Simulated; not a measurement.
# Tm3Mn3SiGa2, r2SCAN: a self-consistent calculation at fixed positions

Program: an electronic-structure code (development build), plane waves with its own PAW datasets. The cell is a crystal's, with a point defect. It was generated, and needn't be a real material.

## Input

Lengths are in Å, energies in eV and positions fractional. Keys for the starting density, mixing and convergence are left out.

```yaml
crystal:
  lattice:
    - [3.471462, 6.019923, -0.157613]
    - [-3.410241, 5.984577, -0.045411]
    - [-0.068366, -0.071421, 4.340814]
  atoms:
    - { symbol: Tm, position: [0.550237, 0.438103, 0.560229] }
    - { symbol: Tm, position: [0.40635, 0.993057, 0.546506] }
    - { symbol: Tm, position: [0.956672, 0.59437, 0.563281] }
    - { symbol: Mn, position: [0.02664, 0.011537, 0.512568] }
    - { symbol: Mn, position: [0.206775, 0.792647, 0.991647] }
    - { symbol: Si, position: [0.796128, 0.952921, 0.008479] }
    - { symbol: Mn, position: [0.005076, 0.224566, 0.022898] }
    - { symbol: Ga, position: [0.310482, 0.353452, 0.97941] }
    - { symbol: Ga, position: [0.695562, 0.638003, 0.962272] }
kpoints:
  mp_grid: { grid: [3, 3, 4], shift: [0.5, 0.0, 0.0] }
magnetization:
  spin_polarized: false
scf:
  occupations: { method: fermi_dirac, width: 0.0779 }
  lower_state_search: standard
hamiltonian:
  pseudopotentials: { kind: paw }
  xc: r2scan
basis:
  ecutwfc: 500
```

## Result

- Free energy: -58694.5340 eV per cell, -6521.6149 eV per atom (its zero depends on the PAW datasets)
- Energy extrapolated to zero smearing: -58694.1565 eV per cell
- Valence electrons: 144
- k-points at the start of the run: 19
- Spin: not polarised

Electrons near each atom are the smooth valence density's integral over a sphere (radii in Å: Tm 1.40, Mn 1.40, Si 1.40, Ga 1.40). The spheres may overlap, only waves up to 11 Å⁻¹ are summed, and the values aren't ionic charges.

| Atom | Electrons |
|---|---|
| Tm 1 | 20.87 |
| Tm 2 | 20.91 |
| Tm 3 | 20.99 |
| Mn 4 | 14.51 |
| Mn 5 | 14.44 |
| Si 6 | 3.22 |
| Mn 7 | 14.40 |
| Ga 8 | 12.12 |
| Ga 9 | 12.39 |

Long-wave Fourier components of the smooth valence density, as its integral over the cell times exp(-iG·r), in electrons:

| h k l | d, Å | Re | Im |
|---|---|---|---|
| 1 1 0 | 6.000 | 1.02 | -18.0 |
| 1 0 0 | 5.992 | 6.42 | -12.3 |
| 0 1 0 | 5.944 | -8.09 | 3.76 |
| 0 0 1 | 4.337 | -16.8 | 23.4 |
| 1 0 -1 | 3.590 | 11.6 | -2.36 |
| 1 1 -1 | 3.572 | 4.28 | 1.46 |
| 0 1 1 | 3.522 | -10.2 | -10.9 |
| 0 1 -1 | 3.485 | -1.36 | 5.14 |
| 2 1 0 | 3.472 | 4.73 | -5.55 |
| 1 1 1 | 3.461 | 4.17 | -7.72 |
| 1 2 0 | 3.444 | 3.71 | -25.3 |
| 1 0 1 | 3.442 | 8.84 | -13.5 |
| 1 -1 0 | 3.439 | 10.6 | -28.2 |
| 2 2 0 | 3.000 | 32.5 | 0.40 |

This state isn't known to be the ground state.
